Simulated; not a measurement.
# Cu4O2, a composed functional: a self-consistent calculation at fixed positions

Program: an electronic-structure code (development build), plane waves with its own PAW datasets. The cell is strained, with displaced atoms. It was generated, and needn't be a real material.

## Input

Lengths are in Å, energies in eV and positions fractional. Keys for the starting density, mixing and convergence are left out.

```yaml
crystal:
  lattice:
    - [4.417326, 0.031346, 0.043169]
    - [0.031346, 4.272391, 0.034746]
    - [0.043169, 0.034746, 4.496808]
  atoms:
    - { symbol: Cu, position: [0.263536, 0.234636, 0.249519], spin: 1.0 }
    - { symbol: Cu, position: [0.249783, 0.760267, 0.745489], spin: 1.0 }
    - { symbol: Cu, position: [0.74613, 0.750311, 0.259872], spin: 1.0 }
    - { symbol: Cu, position: [0.758942, 0.248091, 0.749279], spin: 1.0 }
    - { symbol: O, position: [0.001473, 0.991123, 0.988533] }
    - { symbol: O, position: [0.493998, 0.519197, 0.500752] }
kpoints:
  mp_grid: { grid: [2, 3, 2], shift: [0, 0, 0] }
magnetization:
  spin_polarized: true
scf:
  occupations: { method: gaussian, width: 0.0675 }
hamiltonian:
  pseudopotentials: { kind: paw }
  xc:
    exchange: hjs_pbesol
    correlation: pbesol
    exx: { coeff: 0.349, omega: 0.298 }
basis:
  ecutwfc: 420
```

## Result

The hybrid ran on the mesh above. Its free energy and density were then corrected to a 4×4×4 mesh, by adding the change that a PBEsol run showed between the two meshes.

- Free energy: -27531.9839 eV per cell, -4588.6640 eV per atom (its zero depends on the PAW datasets)
- Valence electrons: 88
- k-points at the start of the run: 8
- Spin: collinear, with every site's spin moment under 0.01 μB

Electrons near each atom are the smooth valence density's integral over a sphere (radii in Å: Cu 1.40, O 0.95). The spheres may overlap, only waves up to 11 Å⁻¹ are summed, and the values aren't ionic charges.

| Atom | Electrons |
|---|---|
| Cu 1 | 18.59 |
| Cu 2 | 19.12 |
| Cu 3 | 18.93 |
| Cu 4 | 18.78 |
| O 5 | 5.74 |
| O 6 | 5.74 |

Long-wave Fourier components of the smooth valence density, as its integral over the cell times exp(-iG·r), in electrons:

| h k l | d, Å | Re | Im |
|---|---|---|---|
| 0 0 1 | 4.496 | -1.55 | 0.43 |
| 1 0 0 | 4.416 | -0.86 | -0.23 |
| 0 1 0 | 4.272 | 2.92 | 0.97 |
| 1 0 1 | 3.181 | 9.23 | 2.34 |
| 0 1 1 | 3.121 | 9.08 | -1.64 |
| 1 0 -1 | 3.121 | 9.08 | -3.27 |
| 1 1 0 | 3.092 | 8.97 | -2.26 |
| 0 1 -1 | 3.073 | 8.88 | -1.59 |
| 1 -1 0 | 3.049 | 8.73 | -1.81 |
| 1 1 1 | 2.578 | 1.33 | 55.0 |
| 1 -1 1 | 2.526 | -2.41 | -53.9 |
| 1 -1 -1 | 2.521 | 1.75 | 52.1 |
| 1 1 -1 | 2.519 | -0.60 | -53.2 |
| 0 0 2 | 2.248 | -43.0 | 1.12 |

This state isn't known to be the ground state.
